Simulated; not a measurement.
# Ge2Ga4, PBE: a self-consistent calculation at fixed positions

Program: an electronic-structure code (development build), plane waves with its own PAW datasets. The cell is a known structure type with other elements put in, at an estimated volume. It was generated, and needn't be a real material.

## Input

Lengths are in Å, energies in eV and positions fractional. Keys for the starting density, mixing and convergence are left out.

```yaml
crystal:
  lattice:
    - [3.843615, 0.0, 0.0]
    - [1.921807, -7.557891, 0.0]
    - [0.0, 0.0, -3.712257]
  atoms:
    - { symbol: Ge, position: [0.10358, 0.79284, 0.75] }
    - { symbol: Ge, position: [0.89642, 0.20716, 0.25] }
    - { symbol: Ga, position: [0.7473, 0.5054, 0.75] }
    - { symbol: Ga, position: [0.2527, 0.4946, 0.25] }
    - { symbol: Ga, position: [0.44727, 0.10546, 0.75] }
    - { symbol: Ga, position: [0.55273, 0.89454, 0.25] }
kpoints:
  mp_grid: { grid: [5, 3, 5], shift: [0.0, 0.5, 0.0] }
magnetization:
  spin_polarized: false
scf:
  occupations: { method: fermi_dirac }
  lower_state_search: "off"
hamiltonian:
  pseudopotentials: { kind: paw }
  xc: pbe
basis:
  ecutwfc: 420
```

## Result

- Free energy: -23720.8442 eV per cell, -3953.4740 eV per atom (its zero depends on the PAW datasets)
- Energy extrapolated to zero smearing: -23720.8058 eV per cell
- Valence electrons: 80
- k-points at the start of the run: 24
- Spin: not polarised

Electrons near each atom are the smooth valence density's integral over a sphere (radii in Å: Ge 1.40, Ga 1.40). The spheres may overlap, only waves up to 11 Å⁻¹ are summed, and the values aren't ionic charges.

| Atom | Electrons |
|---|---|
| Ge 1 | 12.80 |
| Ge 2 | 12.80 |
| Ga 3 | 12.00 |
| Ga 4 | 12.00 |
| Ga 5 | 12.11 |
| Ga 6 | 12.11 |

Long-wave Fourier components of the smooth valence density, as its integral over the cell times exp(-iG·r), in electrons:

| h k l | d, Å | Re | Im |
|---|---|---|---|
| 0 1 0 | 7.558 | 1.82 | 0.00 |
| 0 2 0 | 3.779 | 6.56 | 0.00 |
| 1 0 0 | 3.725 | -2.29 | 0.00 |
| 1 1 0 | 3.725 | -2.28 | 0.00 |
| 0 1 1 | 3.332 | -8.54 | 0.00 |
| 0 1 -1 | 3.332 | 8.54 | 0.00 |
| 1 2 0 | 3.056 | -16.4 | 0.00 |
| 1 -1 0 | 3.056 | -16.4 | 0.00 |
| 0 2 1 | 2.648 | 8.32 | 0.00 |
| 0 2 -1 | 2.648 | -8.32 | 0.00 |
| 1 0 1 | 2.630 | -0.55 | 0.00 |
| 1 0 -1 | 2.630 | 0.55 | 0.00 |
| 1 1 1 | 2.630 | 0.54 | 0.00 |
| 1 1 -1 | 2.630 | -0.54 | 0.00 |

This state isn't known to be the ground state.
